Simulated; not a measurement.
# Sb2ZrTeP6, PBE with spin-orbit coupling: a self-consistent calculation at fixed positions

Program: an electronic-structure code (development build), plane waves with its own PAW datasets. The cell is a known structure type with other elements put in, at an estimated volume. It was generated, and needn't be a real material.

## Input

Lengths are in Å, energies in eV and positions fractional. Keys for the starting density, mixing and convergence are left out.

```yaml
crystal:
  lattice:
    - [3.10047, 5.370168, 0.0]
    - [-3.10047, 5.370168, 0.0]
    - [-3.10047, 1.790052, 5.534157]
  atoms:
    - { symbol: Sb, position: [0.286, 0.428, 0.858] }
    - { symbol: Sb, position: [0.765, 0.47, 0.295] }
    - { symbol: Zr, position: [0.0002, 0.9996, 0.0006] }
    - { symbol: Te, position: [0.4942, 0.0116, 0.4826] }
    - { symbol: P, position: [0.127, 0.162, 0.213] }
    - { symbol: P, position: [0.711, 0.914, 0.213] }
    - { symbol: P, position: [0.375, 0.498, 0.213] }
    - { symbol: P, position: [0.223, 0.16, 0.731] }
    - { symbol: P, position: [0.617, 0.492, 0.731] }
    - { symbol: P, position: [0.891, 0.886, 0.731] }
kpoints:
  mp_grid: { grid: [4, 4, 3], shift: [0.0, 0.5, 0.0] }
magnetization:
  noncollinear: true
  spin_orbit: true
scf:
  occupations: { method: fermi_dirac, width: 0.0436 }
hamiltonian:
  pseudopotentials: { kind: paw_fr }
  xc: pbe
basis:
  ecutwfc: 420
```

## Result

- Free energy: -28667.5140 eV per cell, -2866.7514 eV per atom (its zero depends on the PAW datasets)
- Energy extrapolated to zero smearing: -28667.5009 eV per cell
- Valence electrons: 88
- k-points at the start of the run: 24
- Spin: spinor wavefunctions, with every site's spin moment under 0.01 μB

Electrons near each atom are the smooth valence density's integral over a sphere (radii in Å: Sb 1.40, Zr 1.40, Te 1.40, P 1.39). The spheres may overlap, only waves up to 11 Å⁻¹ are summed, and the values aren't ionic charges.

| Atom | Electrons |
|---|---|
| Sb 1 | 13.50 |
| Sb 2 | 13.31 |
| Zr 3 | 10.78 |
| Te 4 | 14.62 |
| P 5 | 5.00 |
| P 6 | 5.00 |
| P 7 | 5.00 |
| P 8 | 4.82 |
| P 9 | 4.82 |
| P 10 | 4.82 |

Long-wave Fourier components of the smooth valence density, as its integral over the cell times exp(-iG·r), in electrons:

| h k l | d, Å | Re | Im |
|---|---|---|---|
| 0 0 1 | 5.534 | 1.99 | -3.46 |
| 0 1 1 | 5.109 | -5.34 | -0.71 |
| 1 0 0 | 5.109 | -5.35 | -0.71 |
| 1 1 0 | 5.109 | -5.35 | 0.72 |
| 0 1 0 | 4.509 | 1.33 | -9.90 |
| 1 0 -1 | 4.509 | 1.33 | -9.90 |
| 1 1 1 | 4.509 | 1.33 | 9.89 |
| 1 1 -1 | 3.284 | 29.3 | 8.83 |
| 0 1 2 | 3.284 | 29.3 | -8.82 |
| 1 0 1 | 3.284 | 29.3 | -8.82 |
| 1 -1 -1 | 3.100 | 28.5 | -0.25 |
| 1 2 1 | 3.100 | 28.5 | -0.26 |
| 2 1 0 | 3.100 | 28.5 | 0.26 |
| 0 1 -1 | 2.824 | -6.67 | -2.24 |

This state isn't known to be the ground state.
